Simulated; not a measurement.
# ErO4Bi2Cl, PBE: a self-consistent calculation at fixed positions

Program: an electronic-structure code (development build), plane waves with its own PAW datasets. The cell is disordered. It was generated, and needn't be a real material.

## Input

Lengths are in Å, energies in eV and positions fractional. Keys for the starting density, mixing and convergence are left out.

```yaml
crystal:
  lattice:
    - [4.461095, -0.212643, -0.434357]
    - [-0.027114, 5.340735, -0.492342]
    - [0.07839, 0.097585, 6.158705]
  atoms:
    - { symbol: Er, position: [0.861113, 0.188173, 0.336615] }
    - { symbol: O, position: [0.587837, 0.928599, 0.919392] }
    - { symbol: O, position: [0.970477, 0.020982, 0.812515] }
    - { symbol: O, position: [0.778924, 0.610032, 0.954681] }
    - { symbol: O, position: [0.459507, 0.018292, 0.622701] }
    - { symbol: Bi, position: [0.322111, 0.728733, 0.211988] }
    - { symbol: Bi, position: [0.319106, 0.571436, 0.683439] }
    - { symbol: Cl, position: [0.326887, 0.250357, 0.010831] }
kpoints:
  mp_grid: { grid: [4, 4, 3], shift: [0.0, 0.5, 0.5] }
magnetization:
  spin_polarized: false
scf:
  occupations: { method: fermi_dirac }
  lower_state_search: "off"
hamiltonian:
  pseudopotentials: { kind: paw }
  xc: pbe
basis:
  ecutwfc: 420
```

## Result

- Free energy: -40216.6019 eV per cell, -5027.0752 eV per atom (its zero depends on the PAW datasets)
- Energy extrapolated to zero smearing: -40216.2483 eV per cell
- Valence electrons: 83
- k-points at the start of the run: 24
- Spin: not polarised

Electrons near each atom are the smooth valence density's integral over a sphere (radii in Å: Er 1.40, O 0.95, Bi 1.40, Cl 1.28). The spheres may overlap, only waves up to 11 Å⁻¹ are summed, and the values aren't ionic charges.

| Atom | Electrons |
|---|---|
| Er 1 | 19.83 |
| O 2 | 5.34 |
| O 3 | 5.29 |
| O 4 | 5.36 |
| O 5 | 5.37 |
| Bi 6 | 12.72 |
| Bi 7 | 12.59 |
| Cl 8 | 6.25 |

Long-wave Fourier components of the smooth valence density, as its integral over the cell times exp(-iG·r), in electrons:

| h k l | d, Å | Re | Im |
|---|---|---|---|
| 0 0 1 | 6.118 | 2.15 | -4.28 |
| 0 1 0 | 5.341 | 6.44 | -1.53 |
| 1 0 0 | 4.465 | -3.63 | -2.89 |
| 0 1 -1 | 4.194 | 7.40 | 12.5 |
| 0 1 1 | 3.873 | -10.4 | 6.06 |
| 1 0 -1 | 3.769 | -11.7 | 8.23 |
| 1 -1 0 | 3.514 | -11.6 | 25.7 |
| 1 0 1 | 3.464 | 3.08 | -9.19 |
| 1 1 0 | 3.344 | 18.1 | -2.99 |
| 1 1 -1 | 3.090 | -3.26 | 15.0 |
| 1 -1 -1 | 3.069 | 2.56 | -22.0 |
| 0 0 2 | 3.059 | -12.7 | 7.67 |
| 1 -1 1 | 3.025 | 16.9 | 2.93 |
| 1 1 1 | 2.800 | -21.4 | -15.1 |

This state isn't known to be the ground state.
